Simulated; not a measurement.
# Sr4Sn7Ag8, PBE: a self-consistent calculation at fixed positions

Program: an electronic-structure code (development build), plane waves with its own PAW datasets. The cell is a crystal's, with a point defect. It was generated, and needn't be a real material.

## Input

Lengths are in Å, energies in eV and positions fractional. Keys for the starting density, mixing and convergence are left out.

```yaml
crystal:
  lattice:
    - [-2.102468, 2.358393, 5.861737]
    - [9.218165, -0.062962, 0.346868]
    - [-0.062962, 9.963866, -0.23619]
  atoms:
    - { symbol: Sr, position: [0.982473, 0.006067, 0.011613] }
    - { symbol: Sr, position: [0.996364, 0.50318, 0.025621] }
    - { symbol: Sr, position: [0.004063, 0.021407, 0.523644] }
    - { symbol: Sr, position: [0.980849, 0.498483, 0.513111] }
    - { symbol: Sn, position: [0.714132, 0.17743, 0.315822] }
    - { symbol: Sn, position: [0.740136, 0.690182, 0.315992] }
    - { symbol: Sn, position: [0.753355, 0.157011, 0.794597] }
    - { symbol: Sn, position: [0.787389, 0.69491, 0.796548] }
    - { symbol: Sn, position: [0.239591, 0.312558, 0.193395] }
    - { symbol: Sn, position: [0.231366, 0.804281, 0.194836] }
    - { symbol: Sn, position: [0.229896, 0.81125, 0.696897] }
    - { symbol: Ag, position: [0.521797, 0.126551, 0.627215] }
    - { symbol: Ag, position: [0.512313, 0.643159, 0.620795] }
    - { symbol: Ag, position: [0.517083, 0.150641, 0.128686] }
    - { symbol: Ag, position: [0.505966, 0.600046, 0.120837] }
    - { symbol: Ag, position: [0.492729, 0.37067, 0.881203] }
    - { symbol: Ag, position: [0.486657, 0.860885, 0.876989] }
    - { symbol: Ag, position: [0.512536, 0.399983, 0.353888] }
    - { symbol: Ag, position: [0.48977, 0.877609, 0.364933] }
kpoints:
  mp_grid: { grid: [3, 2, 2], shift: [0.5, 0.0, 0.5] }
magnetization:
  spin_polarized: false
scf:
  occupations: { method: fermi_dirac, width: 0.0467 }
  lower_state_search: "off"
hamiltonian:
  pseudopotentials: { kind: paw }
  xc: pbe
basis:
  ecutwfc: 420
```

## Result

- Free energy: -117074.6379 eV per cell, -6161.8230 eV per atom (its zero depends on the PAW datasets)
- Energy extrapolated to zero smearing: -117074.6092 eV per cell
- Valence electrons: 290
- k-points at the start of the run: 6
- Spin: not polarised

Electrons near each atom are the smooth valence density's integral over a sphere (radii in Å: Sr 1.40, Sn 1.40, Ag 1.40). The spheres may overlap, only waves up to 11 Å⁻¹ are summed, and the values aren't ionic charges.

| Atom | Electrons |
|---|---|
| Sr 1 | 7.95 |
| Sr 2 | 7.96 |
| Sr 3 | 7.98 |
| Sr 4 | 7.95 |
| Sn 5 | 12.32 |
| Sn 6 | 12.33 |
| Sn 7 | 12.29 |
| Sn 8 | 12.31 |
| Sn 9 | 12.32 |
| Sn 10 | 12.22 |
| Sn 11 | 12.33 |
| Ag 12 | 18.03 |
| Ag 13 | 18.01 |
| Ag 14 | 18.10 |
| Ag 15 | 18.05 |
| Ag 16 | 17.93 |
| Ag 17 | 18.05 |
| Ag 18 | 18.11 |
| Ag 19 | 18.09 |

Long-wave Fourier components of the smooth valence density, as its integral over the cell times exp(-iG·r), in electrons:

| h k l | d, Å | Re | Im |
|---|---|---|---|
| 0 0 1 | 9.352 | 4.75 | -14.2 |
| 0 1 0 | 8.807 | 2.79 | 12.5 |
| 0 1 1 | 6.721 | -20.2 | 5.50 |
| 0 1 -1 | 6.141 | 8.85 | -20.0 |
| 1 0 1 | 6.090 | -11.8 | -1.02 |
| 1 0 0 | 5.990 | -101 | 17.5 |
| 1 -1 0 | 5.823 | -9.40 | -6.61 |
| 1 -1 1 | 5.700 | 7.91 | -12.9 |
| 0 0 2 | 4.676 | -36.0 | 0.05 |
| 1 0 2 | 4.521 | -13.0 | -14.7 |
| 1 1 1 | 4.520 | 3.68 | 14.0 |
| 1 -1 -1 | 4.425 | 7.91 | 9.71 |
| 0 2 0 | 4.403 | -26.3 | -12.0 |
| 1 0 -1 | 4.401 | 9.38 | -15.9 |

This state isn't known to be the ground state.
